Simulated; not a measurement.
# CaAu2Ge2, PBE: a self-consistent calculation at fixed positions

Program: an electronic-structure code (development build), plane waves with its own PAW datasets. The cell is strained, with displaced atoms. It was generated, and needn't be a real material.

## Input

Lengths are in Å, energies in eV and positions fractional. Keys for the starting density, mixing and convergence are left out.

```yaml
crystal:
  lattice:
    - [-0.178831, 4.327373, -0.054752]
    - [4.254539, -0.178831, -0.04697]
    - [2.092086, 2.13749, -5.135326]
  atoms:
    - { symbol: Ca, position: [0.968529, 0.994264, 0.995784] }
    - { symbol: Au, position: [0.760476, 0.210856, 0.530437] }
    - { symbol: Au, position: [0.216026, 0.787876, 0.486857] }
    - { symbol: Ge, position: [0.417, 0.389073, 0.242416] }
    - { symbol: Ge, position: [0.582757, 0.592855, 0.767049] }
kpoints:
  mp_grid: { grid: [5, 5, 4], shift: [0.0, 0.5, 0.0] }
magnetization:
  spin_polarized: false
scf:
  occupations: { method: fermi_dirac }
  lower_state_search: "off"
hamiltonian:
  pseudopotentials: { kind: paw }
  xc: pbe
basis:
  ecutwfc: 420
```

## Result

- Free energy: -36706.9950 eV per cell, -7341.3990 eV per atom (its zero depends on the PAW datasets)
- Energy extrapolated to zero smearing: -36706.9715 eV per cell
- Valence electrons: 76
- k-points at the start of the run: 51
- Spin: not polarised

Electrons near each atom are the smooth valence density's integral over a sphere (radii in Å: Ca 1.40, Au 1.40, Ge 1.40). The spheres may overlap, only waves up to 11 Å⁻¹ are summed, and the values aren't ionic charges.

| Atom | Electrons |
|---|---|
| Ca 1 | 8.48 |
| Au 2 | 18.14 |
| Au 3 | 18.14 |
| Ge 4 | 13.33 |
| Ge 5 | 13.34 |

Long-wave Fourier components of the smooth valence density, as its integral over the cell times exp(-iG·r), in electrons:

| h k l | d, Å | Re | Im |
|---|---|---|---|
| 0 0 1 | 5.082 | -21.7 | 1.86 |
| 1 0 1 | 4.010 | -13.6 | 1.76 |
| 0 1 1 | 3.948 | -10.7 | 0.20 |
| 1 0 0 | 3.935 | -8.58 | 1.62 |
| 0 1 0 | 3.883 | -4.10 | -0.72 |
| 1 -1 0 | 3.160 | 2.87 | -1.75 |
| 1 1 1 | 2.906 | 0.37 | 1.37 |
| 1 0 2 | 2.700 | 27.5 | 0.15 |
| 1 -1 1 | 2.686 | 22.5 | 1.31 |
| 1 -1 -1 | 2.681 | 28.8 | 3.12 |
| 0 1 2 | 2.678 | 16.9 | 0.49 |
| 1 0 -1 | 2.631 | 12.4 | 1.07 |
| 0 1 -1 | 2.618 | 6.73 | 0.41 |
| 1 1 2 | 2.560 | 19.8 | 0.76 |

This state isn't known to be the ground state.
